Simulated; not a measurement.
# As3Sn4, PBE: a self-consistent calculation at fixed positions

Program: an electronic-structure code (development build), plane waves with its own PAW datasets. The cell matches entry 1010003 of the Crystallography Open Database, at 0.991 times its volume per atom.

## Input

Lengths are in Å, energies in eV and positions fractional. Keys for the starting density, mixing and convergence are left out.

```yaml
crystal:
  lattice:
    - [0.679539, -4.013425, 0.0]
    - [0.0, 2.064236, -3.508317]
    - [12.191589, 0.0, 0.0]
  atoms:
    - { symbol: As, position: [0.0, 0.0, 0.0] }
    - { symbol: Sn, position: [0.7142, 0.8571, 0.4287] }
    - { symbol: Sn, position: [0.2858, 0.1429, 0.5713] }
    - { symbol: Sn, position: [0.4286, 0.7143, 0.8571] }
    - { symbol: Sn, position: [0.5714, 0.2857, 0.1429] }
    - { symbol: As, position: [0.1428, 0.5714, 0.2858] }
    - { symbol: As, position: [0.8572, 0.4286, 0.7142] }
kpoints:
  mp_grid: { grid: [5, 5, 2], shift: [0.0, 0.0, 0.0] }
magnetization:
  spin_polarized: false
scf:
  occupations: { method: fermi_dirac }
  lower_state_search: "off"
hamiltonian:
  pseudopotentials: { kind: paw }
  xc: pbe
basis:
  ecutwfc: 420
```

## Result

- Free energy: -38665.3130 eV per cell, -5523.6161 eV per atom (its zero depends on the PAW datasets)
- Energy extrapolated to zero smearing: -38665.2672 eV per cell
- Valence electrons: 101
- k-points at the start of the run: 18
- Spin: not polarised

Electrons near each atom are the smooth valence density's integral over a sphere (radii in Å: As 1.40, Sn 1.40). The spheres may overlap, only waves up to 11 Å⁻¹ are summed, and the values aren't ionic charges.

| Atom | Electrons |
|---|---|
| As 1 | 13.99 |
| Sn 2 | 12.24 |
| Sn 3 | 12.24 |
| Sn 4 | 12.12 |
| Sn 5 | 12.12 |
| As 6 | 13.97 |
| As 7 | 13.97 |

Long-wave Fourier components of the smooth valence density, as its integral over the cell times exp(-iG·r), in electrons:

| h k l | d, Å | Re | Im |
|---|---|---|---|
| 0 0 1 | 11.963 | 0.61 | 0.00 |
| 0 0 2 | 5.981 | -1.14 | 0.00 |
| 0 0 3 | 3.988 | 4.04 | 0.00 |
| 1 0 1 | 3.508 | -1.47 | 0.00 |
| 1 -1 0 | 3.508 | -1.47 | 0.00 |
| 0 1 0 | 3.508 | -1.47 | 0.00 |
| 1 0 0 | 3.459 | 4.24 | 0.00 |
| 1 -1 1 | 3.459 | 4.21 | 0.00 |
| 0 1 1 | 3.459 | 4.21 | 0.00 |
| 1 0 2 | 3.281 | 1.07 | 0.00 |
| 1 -1 -1 | 3.281 | 1.07 | 0.00 |
| 0 1 -1 | 3.281 | 1.07 | 0.00 |
| 1 0 -1 | 3.164 | 4.35 | 0.00 |
| 1 -1 2 | 3.164 | 4.34 | 0.00 |

This state isn't known to be the ground state.
